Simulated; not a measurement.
# PbVO3, r2SCAN with spin-orbit coupling: a self-consistent calculation at fixed positions

Program: an electronic-structure code (development build), plane waves with its own PAW datasets. The cell is strained, with displaced atoms. It was generated, and needn't be a real material.

## Input

Lengths are in Å, energies in eV and positions fractional. Keys for the starting density, mixing and convergence are left out.

```yaml
crystal:
  lattice:
    - [3.844664, 0.060769, -0.085685]
    - [0.060769, 3.888049, -0.004354]
    - [-0.105347, -0.005353, 4.789227]
  atoms:
    - { symbol: Pb, position: [0.010322, 0.958978, 0.986365] }
    - { symbol: V, position: [0.49596, 0.511111, 0.597298], spin: 2, spin_axis: [0.98105, -0.03978, 0.18961] }
    - { symbol: O, position: [0.539592, 0.473704, 0.205571] }
    - { symbol: O, position: [0.506614, 0.003708, 0.731099] }
    - { symbol: O, position: [0.916358, 0.509766, 0.701075] }
kpoints:
  mp_grid: { grid: [5, 5, 4], shift: [0.5, 0.0, 0.0] }
magnetization:
  noncollinear: true
  spin_orbit: true
scf:
  occupations: { method: fermi_dirac, width: 0.1385 }
hamiltonian:
  pseudopotentials: { kind: paw_fr }
  xc: r2scan
basis:
  ecutwfc: 500
```

## Result

- Free energy: -16510.0203 eV per cell, -3302.0041 eV per atom (its zero depends on the PAW datasets)
- Energy extrapolated to zero smearing: -16509.9743 eV per cell
- Valence electrons: 45
- k-points at the start of the run: 100
- Spin: spinor wavefunctions
- Total spin moment of the cell: about (1.0, 0.0, 0.2) μB

Electrons near each atom are the smooth valence density's integral over a sphere (radii in Å: Pb 1.40, V 1.40, O 0.95). The spheres may overlap, only waves up to 11 Å⁻¹ are summed, and the values aren't ionic charges. The spin moments are the program's own, under a smooth weight round each atom that overlaps its neighbours', so an atom can show some of a neighbour's spin and they needn't add up to the total.

| Atom | Electrons | Spin moment (x, y, z), μB |
|---|---|---|
| Pb 1 | 11.99 | 0.01, 0.00, 0.00 |
| V 2 | 13.15 | 0.97, -0.04, 0.19 |
| O 3 | 5.55 | -0.09, 0.00, -0.02 |
| O 4 | 5.73 | 0.07, 0.00, 0.02 |
| O 5 | 5.84 | 0.14, -0.01, 0.03 |

Long-wave Fourier components of the smooth valence density, as the integral over the cell of the density times exp(-iG·r), in electrons:

| h k l | d, Å | Re | Im |
|---|---|---|---|
| 0 0 1 | 4.786 | 1.13 | 12.1 |
| 0 1 0 | 3.887 | -5.47 | 2.35 |
| 1 0 0 | 3.840 | -5.92 | 3.24 |
| 1 0 -1 | 3.062 | 13.7 | -0.11 |
| 0 1 -1 | 3.019 | 15.0 | 0.79 |
| 0 1 1 | 3.015 | 12.3 | 1.53 |
| 1 0 1 | 2.933 | 10.9 | -1.44 |
| 1 1 0 | 2.776 | 10.6 | -1.12 |
| 1 -1 0 | 2.690 | 9.94 | -5.37 |
| 1 1 -1 | 2.436 | 1.35 | 8.07 |
| 0 0 2 | 2.393 | -1.96 | -10.7 |
| 1 -1 -1 | 2.376 | 1.81 | 3.55 |
| 1 1 1 | 2.368 | 3.60 | -4.38 |
| 1 -1 1 | 2.315 | 2.27 | -7.51 |

This state isn't known to be the ground state.
